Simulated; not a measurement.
# SmCu5, r2SCAN: a self-consistent calculation at fixed positions

Program: an electronic-structure code (development build), plane waves with its own PAW datasets. The cell is strained, with displaced atoms. It was generated, and needn't be a real material.

## Input

Lengths are in Å, energies in eV and positions fractional. Keys for the starting density, mixing and convergence are left out.

```yaml
crystal:
  lattice:
    - [2.575876, 4.326576, -0.008393]
    - [-2.619829, 4.351952, 0.034576]
    - [-0.034713, 0.012212, 4.01585]
  atoms:
    - { symbol: Sm, position: [0.006131, 0.007756, 0.002535] }
    - { symbol: Cu, position: [0.329281, 0.351345, 0.998744] }
    - { symbol: Cu, position: [0.64082, 0.660245, 0.946778] }
    - { symbol: Cu, position: [0.493063, 0.536569, 0.478632] }
    - { symbol: Cu, position: [0.476043, 0.044878, 0.529349] }
    - { symbol: Cu, position: [0.034813, 0.512587, 0.539938] }
kpoints:
  mp_grid: { grid: [4, 4, 5], shift: [0.5, 0.0, 0.0] }
magnetization:
  spin_polarized: false
scf:
  occupations: { method: fermi_dirac, width: 0.0115 }
  lower_state_search: standard
hamiltonian:
  pseudopotentials: { kind: paw }
  xc: r2scan
basis:
  ecutwfc: 500
```

## Result

- Free energy: -41409.4027 eV per cell, -6901.5671 eV per atom (its zero depends on the PAW datasets)
- Energy extrapolated to zero smearing: -41409.4011 eV per cell
- Valence electrons: 111
- k-points at the start of the run: 40
- Spin: not polarised

Electrons near each atom are the smooth valence density's integral over a sphere (radii in Å: Sm 1.40, Cu 1.40). The spheres may overlap, only waves up to 11 Å⁻¹ are summed, and the values aren't ionic charges.

| Atom | Electrons |
|---|---|
| Sm 1 | 13.71 |
| Cu 2 | 18.90 |
| Cu 3 | 18.80 |
| Cu 4 | 18.87 |
| Cu 5 | 18.74 |
| Cu 6 | 18.79 |

Long-wave Fourier components of the smooth valence density, as its integral over the cell times exp(-iG·r), in electrons:

| h k l | d, Å | Re | Im |
|---|---|---|---|
| 0 1 0 | 4.477 | -24.1 | 0.61 |
| 1 0 0 | 4.438 | -23.8 | -9.07 |
| 1 1 0 | 4.339 | -16.8 | 2.25 |
| 0 0 1 | 4.015 | -5.19 | 10.1 |
| 0 1 1 | 3.016 | 4.01 | -2.85 |
| 1 0 -1 | 2.994 | 10.3 | 3.75 |
| 0 1 -1 | 2.963 | 9.99 | 0.96 |
| 1 0 1 | 2.961 | 5.23 | 2.98 |
| 1 1 1 | 2.956 | 14.2 | -13.6 |
| 1 1 -1 | 2.938 | 8.85 | 5.75 |
| 1 -1 0 | 2.598 | 21.6 | 3.46 |
| 1 2 0 | 2.538 | 21.1 | 5.44 |
| 2 1 0 | 2.517 | 21.3 | 11.8 |
| 0 2 0 | 2.238 | 30.9 | -14.0 |

This state isn't known to be the ground state.
